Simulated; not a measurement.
# I4La4Li4, a composed functional: a self-consistent calculation at fixed positions

Program: an electronic-structure code (development build), plane waves with its own PAW datasets. The cell is a known structure type with other elements put in, at an estimated volume. It was generated, and needn't be a real material.

## Input

Lengths are in Å, energies in eV and positions fractional. Keys for the starting density, mixing and convergence are left out.

```yaml
crystal:
  lattice:
    - [8.563137, 0.0, 0.0]
    - [0.0, 5.115755, 0.0]
    - [0.0, 0.0, 9.299965]
  atoms:
    - { symbol: I, position: [0.2486, 0.25, 0.8934] }
    - { symbol: I, position: [0.2514, 0.75, 0.3934] }
    - { symbol: I, position: [0.7486, 0.25, 0.6066] }
    - { symbol: I, position: [0.7514, 0.75, 0.1066] }
    - { symbol: La, position: [0.0134, 0.25, 0.1947] }
    - { symbol: La, position: [0.4866, 0.75, 0.6947] }
    - { symbol: La, position: [0.5134, 0.25, 0.3053] }
    - { symbol: La, position: [0.9866, 0.75, 0.8053] }
    - { symbol: Li, position: [0.1567, 0.25, 0.5751] }
    - { symbol: Li, position: [0.3433, 0.75, 0.0751] }
    - { symbol: Li, position: [0.6567, 0.25, 0.9249] }
    - { symbol: Li, position: [0.8433, 0.75, 0.4249] }
kpoints:
  mp_grid: { grid: [2, 4, 2], shift: [0.5, 0.0, 0.5] }
magnetization:
  spin_polarized: false
scf:
  occupations: { method: fermi_dirac }
  lower_state_search: "off"
hamiltonian:
  pseudopotentials: { kind: paw }
  xc: { exchange: rpbe, correlation: lda }
basis:
  ecutwfc: 420
```

## Result

- Free energy: -56465.7735 eV per cell, -4705.4811 eV per atom (its zero depends on the PAW datasets)
- Energy extrapolated to zero smearing: -56465.4997 eV per cell
- Valence electrons: 124
- k-points at the start of the run: 3
- Spin: not polarised

Electrons near each atom are the smooth valence density's integral over a sphere (radii in Å: I 1.40, La 1.40, Li 1.40). The spheres may overlap, only waves up to 11 Å⁻¹ are summed, and the values aren't ionic charges.

| Atom | Electrons |
|---|---|
| I 1 | 15.11 |
| I 2 | 15.11 |
| I 3 | 15.11 |
| I 4 | 15.11 |
| La 5 | 8.23 |
| La 6 | 8.23 |
| La 7 | 8.23 |
| La 8 | 8.23 |
| Li 9 | 2.41 |
| Li 10 | 2.41 |
| Li 11 | 2.41 |
| Li 12 | 2.41 |

Long-wave Fourier components of the smooth valence density, as its integral over the cell times exp(-iG·r), in electrons:

| h k l | d, Å | Re | Im |
|---|---|---|---|
| 1 0 1 | 6.300 | 6.97 | 0.00 |
| 1 0 -1 | 6.300 | 6.97 | 0.00 |
| 0 0 2 | 4.650 | -3.36 | 0.00 |
| 0 1 1 | 4.482 | 11.8 | 0.00 |
| 0 1 -1 | 4.482 | -11.8 | 0.00 |
| 2 0 0 | 4.282 | -29.8 | 0.00 |
| 1 0 2 | 4.086 | 41.7 | 0.00 |
| 1 0 -2 | 4.086 | -41.7 | 0.00 |
| 1 1 1 | 3.971 | -33.2 | 0.00 |
| 1 1 -1 | 3.971 | -33.2 | 0.00 |
| 1 -1 1 | 3.971 | 33.2 | 0.00 |
| 1 -1 -1 | 3.971 | 33.2 | 0.00 |
| 2 0 1 | 3.889 | 0.49 | 0.00 |
| 2 0 -1 | 3.889 | -0.49 | 0.00 |

This state isn't known to be the ground state.
